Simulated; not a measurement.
# Ti2O4Na2, r2SCAN +U: a self-consistent calculation at fixed positions

Program: an electronic-structure code (development build), plane waves with its own PAW datasets. The cell is a known structure type with other elements put in, at an estimated volume. It was generated, and needn't be a real material.

## Input

Lengths are in Å, energies in eV and positions fractional. Keys for the starting density, mixing and convergence are left out.

```yaml
crystal:
  lattice:
    - [2.8948863, 0.0, 0.0]
    - [-1.44744266, 2.50705009, 0.0]
    - [0.0, 0.0, 11.41006303]
  atoms:
    - { symbol: Ti, position: [0.6667, 0.3333, 0.25], spin: 1.0 }
    - { symbol: Ti, position: [0.3334, 0.6667, 0.75], spin: -1.0 }
    - { symbol: O, position: [0.3333, 0.6667, 0.1418], spin: 0.0 }
    - { symbol: O, position: [0.6666, 0.3333, 0.6418], spin: 0.0 }
    - { symbol: O, position: [0.3333, 0.6667, 0.3582], spin: 0.0 }
    - { symbol: O, position: [0.6667, 0.3334, 0.8582], spin: 0.0 }
    - { symbol: Na, position: [0.0, 0.0, 0.0], spin: 0.0 }
    - { symbol: Na, position: [0.0, 0.0, 0.5], spin: 0.0 }
kpoints:
  mp_grid: { grid: [7, 7, 2], shift: [0.0, 0.0, 0.5] }
magnetization:
  spin_polarized: true
scf:
  occupations: { method: fermi_dirac }
hamiltonian:
  pseudopotentials: { kind: paw }
  xc: r2scan
  hubbard:
    projectors: atomic
    sites: [{ species: Ti, l: d, u: 3.68, j: 0.54 }]
basis:
  ecutwfc: 500
```

## Result

- Free energy: -10264.7045 eV per cell, -1283.0881 eV per atom (its zero depends on the PAW datasets)
- Energy extrapolated to zero smearing: -10264.7043 eV per cell
- Valence electrons: 66
- k-points at the start of the run: 49
- Spin: collinear
- Total spin moment of the cell: about 0.0 μB

Electrons near each atom are the smooth valence density's integral over a sphere (radii in Å: Ti 1.40, O 0.95, Na 1.40). The spheres may overlap, only waves up to 11 Å⁻¹ are summed, and the values aren't ionic charges. The spin moments are the program's own, from other spheres that don't overlap.

| Atom | Electrons | Spin moment, μB |
|---|---|---|
| Ti 1 | 11.48 | 0.69 |
| Ti 2 | 11.48 | -0.69 |
| O 3 | 5.78 | -0.04 |
| O 4 | 5.78 | 0.04 |
| O 5 | 5.78 | -0.04 |
| O 6 | 5.78 | 0.04 |
| Na 7 | 8.59 | 0.00 |
| Na 8 | 8.59 | 0.00 |

Long-wave Fourier components of the smooth valence density, as the integral over the cell of the density times exp(-iG·r), in electrons:

| h k l | d, Å | Re | Im |
|---|---|---|---|
| 0 0 2 | 5.705 | -8.76 | 0.00 |
| 0 0 4 | 2.853 | 10.8 | 0.00 |
| 0 1 0 | 2.507 | -1.84 | 0.00 |
| 1 0 0 | 2.507 | -1.84 | 0.00 |
| 1 -1 0 | 2.507 | -1.84 | 0.00 |
| 0 1 1 | 2.449 | -0.05 | 0.00 |
| 0 1 -1 | 2.449 | 0.04 | 0.00 |
| 1 0 1 | 2.449 | 0.04 | 0.00 |
| 1 0 -1 | 2.449 | -0.04 | 0.01 |
| 1 -1 1 | 2.449 | -0.04 | 0.01 |
| 1 -1 -1 | 2.449 | 0.04 | -0.01 |
| 0 1 2 | 2.295 | 18.9 | 0.00 |
| 0 1 -2 | 2.295 | 18.9 | 0.00 |
| 1 0 2 | 2.295 | 18.9 | 0.00 |

This state isn't known to be the ground state.
